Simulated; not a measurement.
# Ru2V2, PBE: a self-consistent calculation at fixed positions

Program: an electronic-structure code (development build), plane waves with its own PAW datasets. The cell is strained, with displaced atoms. It was generated, and needn't be a real material.

## Input

Lengths are in Å, energies in eV and positions fractional. Keys for the starting density, mixing and convergence are left out.

```yaml
crystal:
  lattice:
    - [3.003597, 0.048431, -3.15262]
    - [0.04666, 3.008654, -0.001697]
    - [2.945556, 0.044889, 3.097021]
  atoms:
    - { symbol: Ru, position: [0.989803, 0.018608, 0.964591] }
    - { symbol: Ru, position: [0.512197, 0.998388, 0.49121] }
    - { symbol: V, position: [0.006809, 0.517447, 0.491039] }
    - { symbol: V, position: [0.511295, 0.487697, 0.027254] }
kpoints:
  mp_grid: { grid: [4, 6, 4], shift: [0.5, 0.5, 0.0] }
magnetization:
  spin_polarized: false
scf:
  occupations: { method: fermi_dirac }
  lower_state_search: "off"
hamiltonian:
  pseudopotentials: { kind: paw }
  xc: pbe
basis:
  ecutwfc: 420
```

## Result

- Free energy: -17583.0416 eV per cell, -4395.7604 eV per atom (its zero depends on the PAW datasets)
- Energy extrapolated to zero smearing: -17582.9439 eV per cell
- Valence electrons: 58
- k-points at the start of the run: 48
- Spin: not polarised

Electrons near each atom are the smooth valence density's integral over a sphere (radii in Å: Ru 1.40, V 1.40). The spheres may overlap, only waves up to 11 Å⁻¹ are summed, and the values aren't ionic charges.

| Atom | Electrons |
|---|---|
| Ru 1 | 15.32 |
| Ru 2 | 15.34 |
| V 3 | 12.48 |
| V 4 | 12.50 |

Long-wave Fourier components of the smooth valence density, as its integral over the cell times exp(-iG·r), in electrons:

| h k l | d, Å | Re | Im |
|---|---|---|---|
| 1 0 0 | 4.348 | 0.03 | 2.05 |
| 0 0 1 | 4.268 | -0.41 | -0.29 |
| 1 0 -1 | 3.124 | 2.74 | -2.95 |
| 0 1 0 | 3.008 | 2.67 | -0.78 |
| 1 0 1 | 2.973 | 2.43 | 4.44 |
| 1 1 0 | 2.501 | 0.09 | 1.24 |
| 0 1 1 | 2.484 | 0.00 | 0.58 |
| 1 -1 0 | 2.447 | -0.16 | 0.55 |
| 0 1 -1 | 2.433 | -0.31 | -5.10 |
| 2 0 0 | 2.174 | 25.3 | -1.58 |
| 1 1 -1 | 2.167 | 24.9 | -2.75 |
| 1 -1 -1 | 2.166 | 25.3 | -0.98 |
| 1 1 1 | 2.148 | 24.9 | -0.58 |
| 0 0 2 | 2.134 | 23.8 | 2.08 |

This state isn't known to be the ground state.
